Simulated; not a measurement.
# Cu2SN2, r2SCAN: a self-consistent calculation at fixed positions

Program: an electronic-structure code (development build), plane waves with its own PAW datasets. The cell is a known structure type with other elements put in, at an estimated volume. It was generated, and needn't be a real material.

## Input

Lengths are in Å, energies in eV and positions fractional. Keys for the starting density, mixing and convergence are left out.

```yaml
crystal:
  lattice:
    - [1.723515, 2.985213, 0.0]
    - [-1.723515, 2.985213, 0.0]
    - [0.0, 0.0, 6.131027]
  atoms:
    - { symbol: Cu, position: [0.6667, 0.6666, 0.2793], spin: 1.0 }
    - { symbol: Cu, position: [0.3333, 0.3334, 0.7207], spin: -1.0 }
    - { symbol: S, position: [0.0, 0.0, 0.0] }
    - { symbol: "N", position: [0.6667, 0.6666, 0.6287] }
    - { symbol: "N", position: [0.3333, 0.3334, 0.3713] }
kpoints:
  mp_grid: { grid: [6, 6, 3], shift: [0.0, 0.0, 0.5] }
magnetization:
  spin_polarized: true
scf:
  occupations: { method: fermi_dirac, width: 0.0225 }
hamiltonian:
  pseudopotentials: { kind: paw }
  xc: r2scan
basis:
  ecutwfc: 500
```

## Result

- Free energy: -14931.9065 eV per cell, -2986.3813 eV per atom (its zero depends on the PAW datasets)
- Energy extrapolated to zero smearing: -14931.9026 eV per cell
- Valence electrons: 54
- k-points at the start of the run: 34
- Spin: collinear, with every site's spin moment under 0.01 μB

Electrons near each atom are the smooth valence density's integral over a sphere (radii in Å: Cu 1.40, S 1.32, N 1.02). The spheres may overlap, only waves up to 11 Å⁻¹ are summed, and the values aren't ionic charges.

| Atom | Electrons |
|---|---|
| Cu 1 | 18.63 |
| Cu 2 | 18.63 |
| S 3 | 5.15 |
| N 4 | 4.52 |
| N 5 | 4.52 |

Long-wave Fourier components of the smooth valence density, as its integral over the cell times exp(-iG·r), in electrons:

| h k l | d, Å | Re | Im |
|---|---|---|---|
| 0 0 1 | 6.131 | -7.81 | 0.00 |
| 0 0 2 | 3.066 | -24.9 | 0.00 |
| 0 1 0 | 2.985 | -15.2 | 0.00 |
| 1 0 0 | 2.985 | -15.2 | 0.00 |
| 1 1 0 | 2.985 | -15.2 | 0.00 |
| 0 1 1 | 2.684 | 26.2 | 0.00 |
| 0 1 -1 | 2.684 | -13.0 | 0.00 |
| 1 1 1 | 2.684 | -13.0 | 0.00 |
| 1 1 -1 | 2.684 | 26.2 | 0.00 |
| 1 0 1 | 2.684 | 26.2 | 0.00 |
| 1 0 -1 | 2.684 | -13.0 | 0.00 |
| 0 1 2 | 2.139 | 8.64 | 0.00 |
| 0 1 -2 | 2.139 | 16.0 | 0.00 |
| 1 0 2 | 2.139 | 8.62 | 0.00 |

A later search on this cell and these settings reached a state 11 meV per atom lower, so the state above isn't the ground state.
